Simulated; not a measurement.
# BeK4Sn2, r2SCAN: a self-consistent calculation at fixed positions

Program: an electronic-structure code (development build), plane waves with its own PAW datasets. The cell is a known structure type with other elements put in, at an estimated volume. It was generated, and needn't be a real material.

## Input

Lengths are in Å, energies in eV and positions fractional. Keys for the starting density, mixing and convergence are left out.

```yaml
crystal:
  lattice:
    - [2.851172, 4.938374, 0.0]
    - [-2.851172, 4.938374, 0.0]
    - [0.0, -3.292246, 8.632766]
  atoms:
    - { symbol: Be, position: [0.0, 0.0, 0.0] }
    - { symbol: K, position: [0.37615, 0.37615, 0.12845] }
    - { symbol: K, position: [0.62385, 0.62385, 0.87155] }
    - { symbol: Sn, position: [0.07985, 0.07985, 0.23955] }
    - { symbol: Sn, position: [0.92015, 0.92015, 0.76045] }
    - { symbol: K, position: [0.20833, 0.20833, 0.62499] }
    - { symbol: K, position: [0.79167, 0.79167, 0.37501] }
kpoints:
  mp_grid: { grid: [4, 4, 2], shift: [0.5, 0.5, 0.5] }
magnetization:
  spin_polarized: false
scf:
  occupations: { method: fermi_dirac }
  lower_state_search: "off"
hamiltonian:
  pseudopotentials: { kind: paw }
  xc: r2scan
basis:
  ecutwfc: 500
```

## Result

- Free energy: -18339.6004 eV per cell, -2619.9429 eV per atom (its zero depends on the PAW datasets)
- Energy extrapolated to zero smearing: -18339.5192 eV per cell
- Valence electrons: 66
- k-points at the start of the run: 10
- Spin: not polarised

Electrons near each atom are the smooth valence density's integral over a sphere (radii in Å: Be 1.31, K 1.40, Sn 1.40). The spheres may overlap, only waves up to 11 Å⁻¹ are summed, and the values aren't ionic charges.

| Atom | Electrons |
|---|---|
| Be 1 | 2.34 |
| K 2 | 7.86 |
| K 3 | 7.86 |
| Sn 4 | 12.47 |
| Sn 5 | 12.47 |
| K 6 | 7.86 |
| K 7 | 7.86 |

Long-wave Fourier components of the smooth valence density, as its integral over the cell times exp(-iG·r), in electrons:

| h k l | d, Å | Re | Im |
|---|---|---|---|
| 0 0 1 | 8.633 | 3.22 | 0.00 |
| 0 1 0 | 4.851 | 14.9 | 0.00 |
| 1 0 0 | 4.851 | 14.9 | 0.00 |
| 1 1 -1 | 4.851 | 14.9 | 0.00 |
| 0 1 -1 | 4.614 | 1.64 | 0.00 |
| 1 0 -1 | 4.614 | 1.64 | 0.00 |
| 1 1 0 | 4.614 | 1.65 | 0.00 |
| 0 0 2 | 4.316 | -20.3 | 0.00 |
| 0 1 1 | 3.927 | -13.7 | 0.00 |
| 1 0 1 | 3.927 | -13.7 | 0.00 |
| 1 1 -2 | 3.927 | -13.7 | 0.00 |
| 0 1 -2 | 3.574 | 5.36 | 0.00 |
| 1 0 -2 | 3.574 | 5.36 | 0.00 |
| 1 1 1 | 3.574 | 5.34 | 0.00 |

This state isn't known to be the ground state.
